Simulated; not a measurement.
# InKRb2F6, Hartree-Fock: a self-consistent calculation at fixed positions

Program: an electronic-structure code (development build), plane waves with its own PAW datasets. The cell matches entry 1529482 of the Crystallography Open Database, at 1.026 times its volume per atom.

## Input

Lengths are in Å, energies in eV and positions fractional. Keys for the starting density, mixing and convergence are left out.

```yaml
crystal:
  lattice:
    - [0.0, 4.584931, 4.584931]
    - [4.584931, 0.0, 4.584931]
    - [4.584931, 4.584931, 0.0]
  atoms:
    - { symbol: In, position: [0.0, 0.0, 0.0] }
    - { symbol: K, position: [0.5, 0.5, 0.5] }
    - { symbol: Rb, position: [0.25, 0.25, 0.25] }
    - { symbol: Rb, position: [0.75, 0.75, 0.75] }
    - { symbol: F, position: [0.228, 0.228, 0.772] }
    - { symbol: F, position: [0.772, 0.772, 0.228] }
    - { symbol: F, position: [0.772, 0.228, 0.228] }
    - { symbol: F, position: [0.228, 0.772, 0.772] }
    - { symbol: F, position: [0.228, 0.772, 0.228] }
    - { symbol: F, position: [0.772, 0.228, 0.772] }
kpoints:
  mp_grid: { grid: [2, 2, 2], shift: [0, 0, 0] }
magnetization:
  spin_polarized: false
scf:
  occupations: { method: fermi_dirac }
hamiltonian:
  pseudopotentials: { kind: paw }
  xc: hf
basis:
  ecutwfc: 420
```

## Result

The hybrid ran on the mesh above. Its free energy and density were then corrected to a 4×4×4 mesh, by adding the change that a PBE run showed between the two meshes.

- Free energy: -18325.8815 eV per cell, -1832.5882 eV per atom (its zero depends on the PAW datasets)
- Valence electrons: 82
- k-points at the start of the run: 3
- Spin: not polarised

Electrons near each atom are the smooth valence density's integral over a sphere (radii in Å: In 1.40, K 1.40, Rb 1.40, F 0.96). The spheres may overlap, only waves up to 11 Å⁻¹ are summed, and the values aren't ionic charges.

| Atom | Electrons |
|---|---|
| In 1 | 11.45 |
| K 2 | 7.91 |
| Rb 3 | 7.43 |
| Rb 4 | 7.43 |
| F 5 | 6.83 |
| F 6 | 6.83 |
| F 7 | 6.83 |
| F 8 | 6.83 |
| F 9 | 6.83 |
| F 10 | 6.83 |

Long-wave Fourier components of the smooth valence density, as its integral over the cell times exp(-iG·r), in electrons:

| h k l | d, Å | Re | Im |
|---|---|---|---|
| 0 1 0 | 5.294 | 8.57 | 0.00 |
| 1 0 0 | 5.294 | 8.57 | 0.00 |
| 1 1 1 | 5.294 | 8.57 | 0.00 |
| 0 0 1 | 5.294 | 8.57 | 0.00 |
| 0 1 1 | 4.585 | 17.7 | 0.00 |
| 1 0 1 | 4.585 | 17.7 | 0.00 |
| 1 1 0 | 4.585 | 17.7 | 0.00 |
| 1 -1 0 | 3.242 | 11.6 | 0.00 |
| 1 2 1 | 3.242 | 11.6 | 0.00 |
| 2 1 1 | 3.242 | 11.6 | 0.00 |
| 0 1 -1 | 3.242 | 11.6 | 0.00 |
| 1 0 -1 | 3.242 | 11.6 | 0.00 |
| 1 1 2 | 3.242 | 11.6 | 0.00 |
| 0 2 1 | 2.765 | 0.92 | 0.00 |

This state isn't known to be the ground state.
